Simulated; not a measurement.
# Ru4Tb2, PBE: a self-consistent calculation at fixed positions

Program: an electronic-structure code (development build), plane waves with its own PAW datasets. The cell is a known structure type with other elements put in, at an estimated volume. It was generated, and needn't be a real material.

## Input

Lengths are in Å, energies in eV and positions fractional. Keys for the starting density, mixing and convergence are left out.

```yaml
crystal:
  lattice:
    - [0.0, 3.739208, 3.739208]
    - [3.739208, 0.0, 3.739208]
    - [3.739208, 3.739208, 0.0]
  atoms:
    - { symbol: Ru, position: [0.625, 0.625, 0.625] }
    - { symbol: Ru, position: [0.125, 0.625, 0.625] }
    - { symbol: Ru, position: [0.625, 0.625, 0.125] }
    - { symbol: Ru, position: [0.625, 0.125, 0.625] }
    - { symbol: Tb, position: [0.0, 0.0, 0.0] }
    - { symbol: Tb, position: [0.25, 0.25, 0.25] }
kpoints:
  mp_grid: { grid: [4, 4, 4], shift: [0.0, 0.0, 0.0] }
magnetization:
  spin_polarized: false
scf:
  occupations: { method: fermi_dirac, width: 0.0238 }
  lower_state_search: "off"
hamiltonian:
  pseudopotentials: { kind: paw }
  xc: pbe
basis:
  ecutwfc: 420
```

## Result

- Free energy: -43392.5973 eV per cell, -7232.0995 eV per atom (its zero depends on the PAW datasets)
- Energy extrapolated to zero smearing: -43392.5327 eV per cell
- Valence electrons: 102
- k-points at the start of the run: 8
- Spin: not polarised

Electrons near each atom are the smooth valence density's integral over a sphere (radii in Å: Ru 1.40, Tb 1.40). The spheres may overlap, only waves up to 11 Å⁻¹ are summed, and the values aren't ionic charges.

| Atom | Electrons |
|---|---|
| Ru 1 | 15.30 |
| Ru 2 | 15.30 |
| Ru 3 | 15.30 |
| Ru 4 | 15.30 |
| Tb 5 | 17.03 |
| Tb 6 | 17.03 |

Long-wave Fourier components of the smooth valence density, as the integral over the cell of the density times exp(-iG·r), in electrons:

| h k l | d, Å | Re | Im |
|---|---|---|---|
| 0 0 1 | 4.318 | -2.93 | 2.93 |
| 0 1 0 | 4.318 | -2.93 | 2.93 |
| 1 0 0 | 4.318 | -2.93 | 2.93 |
| 1 1 1 | 4.318 | -2.93 | -2.93 |
| 0 1 -1 | 2.644 | 20.8 | 0.00 |
| 1 0 -1 | 2.644 | 20.8 | 0.00 |
| 1 1 2 | 2.644 | 20.8 | 0.00 |
| 1 2 1 | 2.644 | 20.8 | 0.00 |
| 1 -1 0 | 2.644 | 20.8 | 0.00 |
| 2 1 1 | 2.644 | 20.8 | 0.00 |
| 0 1 2 | 2.255 | 18.7 | 18.7 |
| 0 2 1 | 2.255 | 18.7 | 18.7 |
| 1 0 2 | 2.255 | 18.7 | 18.7 |
| 1 1 -1 | 2.255 | 18.7 | -18.7 |

A later search on this cell and these settings reached a state 1.9 meV per atom lower, so the state above isn't the ground state. Spin polarisation was switched off, and a magnetic state may lie much lower.
